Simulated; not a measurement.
# Cs2Au2Br6, PBE: a self-consistent calculation at fixed positions

Program: an electronic-structure code (development build), plane waves with its own PAW datasets. The cell is a known structure type with other elements put in, then strained and with its atoms displaced. It was generated, and needn't be a real material.

## Input

Lengths are in Å, energies in eV and positions fractional. Keys for the starting density, mixing and convergence are left out.

```yaml
crystal:
  lattice:
    - [-0.008835, 5.489782, 5.457598]
    - [5.506086, -0.012793, 5.461557]
    - [5.48795, 5.475605, 0.005342]
  atoms:
    - { symbol: Cs, position: [0.308593, 0.188687, 0.257625] }
    - { symbol: Cs, position: [0.763991, 0.702033, 0.773471] }
    - { symbol: Au, position: [0.445245, 0.518353, 0.521261] }
    - { symbol: Au, position: [0.030146, 0.968761, 0.022097] }
    - { symbol: Br, position: [0.740724, 0.255247, 0.26521] }
    - { symbol: Br, position: [0.214011, 0.748491, 0.302624] }
    - { symbol: Br, position: [0.26056, 0.734249, 0.776598] }
    - { symbol: Br, position: [0.719313, 0.234839, 0.781986] }
    - { symbol: Br, position: [0.269731, 0.204785, 0.789428] }
    - { symbol: Br, position: [0.744457, 0.775855, 0.296982] }
kpoints:
  mp_grid: { grid: [3, 3, 3], shift: [0.0, 0.0, 0.5] }
magnetization:
  spin_polarized: false
scf:
  occupations: { method: fermi_dirac, width: 0.0427 }
  lower_state_search: "off"
hamiltonian:
  pseudopotentials: { kind: paw }
  xc: pbe
basis:
  ecutwfc: 420
```

## Result

- Free energy: -54347.0256 eV per cell, -5434.7026 eV per atom (its zero depends on the PAW datasets)
- Energy extrapolated to zero smearing: -54347.0204 eV per cell
- Valence electrons: 98
- k-points at the start of the run: 14
- Spin: not polarised

Electrons near each atom are the smooth valence density's integral over a sphere (radii in Å: Cs 1.40, Au 1.40, Br 1.40). The spheres may overlap, only waves up to 11 Å⁻¹ are summed, and the values aren't ionic charges.

| Atom | Electrons |
|---|---|
| Cs 1 | 6.70 |
| Cs 2 | 6.69 |
| Au 3 | 17.69 |
| Au 4 | 17.70 |
| Br 5 | 6.01 |
| Br 6 | 6.17 |
| Br 7 | 6.08 |
| Br 8 | 6.00 |
| Br 9 | 6.07 |
| Br 10 | 6.05 |

Long-wave Fourier components of the smooth valence density, as its integral over the cell times exp(-iG·r), in electrons:

| h k l | d, Å | Re | Im |
|---|---|---|---|
| 0 1 0 | 6.344 | 2.62 | 5.42 |
| 1 0 0 | 6.338 | -2.62 | -8.14 |
| 1 1 1 | 6.324 | 1.76 | -4.24 |
| 0 0 1 | 6.316 | 0.07 | 0.05 |
| 0 1 1 | 5.501 | 29.7 | -9.47 |
| 1 0 1 | 5.489 | 29.5 | -2.07 |
| 1 1 0 | 5.457 | 30.1 | 5.28 |
| 1 -1 0 | 3.895 | 24.3 | -5.70 |
| 1 2 1 | 3.877 | 28.6 | 6.25 |
| 1 1 2 | 3.876 | 27.4 | -4.92 |
| 1 0 -1 | 3.871 | 26.0 | 5.37 |
| 2 1 1 | 3.870 | 26.6 | -0.41 |
| 0 1 -1 | 3.869 | 27.7 | 4.73 |
| 0 2 1 | 3.320 | 4.25 | 6.53 |

This state isn't known to be the ground state.
